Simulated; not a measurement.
# Mg2W2, a composed functional: a self-consistent calculation at fixed positions

Program: an electronic-structure code (development build), plane waves with its own PAW datasets. The cell is a crystal's, with a point defect. It was generated, and needn't be a real material.

## Input

Lengths are in Å, energies in eV and positions fractional. Keys for the starting density, mixing and convergence are left out.

```yaml
crystal:
  lattice:
    - [4.823909, -0.02623, -0.105916]
    - [-0.031722, 5.751948, -0.048535]
    - [-0.082135, -0.042348, 5.025074]
  atoms:
    - { symbol: Mg, position: [0.954208, 0.108955, 0.252318], spin: 0.0 }
    - { symbol: W, position: [0.056299, 0.801266, 0.811233], spin: 1.0 }
    - { symbol: W, position: [0.558415, 0.695139, 0.252679], spin: -1.0 }
    - { symbol: Mg, position: [0.476723, 0.32292, 0.835374], spin: 0.0 }
kpoints:
  mp_grid: { grid: [2, 2, 2], shift: [0, 0, 0] }
magnetization:
  spin_polarized: true
scf:
  occupations: { method: fermi_dirac }
hamiltonian:
  pseudopotentials: { kind: paw }
  xc: { preset: r2scan0, exx: 0.076 }
basis:
  ecutwfc: 500
```

## Result

The hybrid ran on the mesh above. Its free energy and density were then corrected to a 4×3×4 mesh, by adding the change that an r2SCAN run showed between the two meshes.

- Free energy: -24634.6311 eV per cell, -6158.6578 eV per atom (its zero depends on the PAW datasets)
- Valence electrons: 48
- k-points at the start of the run: 8
- Spin: collinear
- Total spin moment of the cell: about 0.0 μB

Electrons near each atom are the smooth valence density's integral over a sphere (radii in Å: Mg 1.40, W 1.40). The spheres may overlap, only waves up to 11 Å⁻¹ are summed, and the values aren't ionic charges. The spin moments are the program's own, from other spheres that don't overlap.

| Atom | Electrons | Spin moment, μB |
|---|---|---|
| Mg 1 | 8.71 | 0.04 |
| W 2 | 11.87 | 2.96 |
| W 3 | 11.88 | -3.11 |
| Mg 4 | 8.62 | -0.03 |

Long-wave Fourier components of the smooth valence density, as its integral over the cell times exp(-iG·r), in electrons:

| h k l | d, Å | Re | Im |
|---|---|---|---|
| 0 1 0 | 5.751 | 2.69 | 8.47 |
| 0 0 1 | 5.021 | 8.23 | -2.01 |
| 1 0 0 | 4.821 | -0.19 | 1.31 |
| 0 1 -1 | 3.815 | -2.38 | 2.88 |
| 0 1 1 | 3.751 | 0.94 | -3.56 |
| 1 -1 0 | 3.716 | 14.3 | -2.11 |
| 1 1 0 | 3.674 | 14.7 | 2.36 |
| 1 0 -1 | 3.547 | -9.69 | -3.61 |
| 1 0 1 | 3.413 | 7.86 | -0.21 |
| 1 1 -1 | 3.024 | 23.7 | 5.94 |
| 1 -1 -1 | 3.014 | -21.0 | -0.36 |
| 1 -1 1 | 2.961 | 24.5 | -11.1 |
| 1 1 1 | 2.910 | -17.5 | 5.18 |
| 0 2 0 | 2.876 | -13.6 | -1.48 |

This state isn't known to be the ground state.
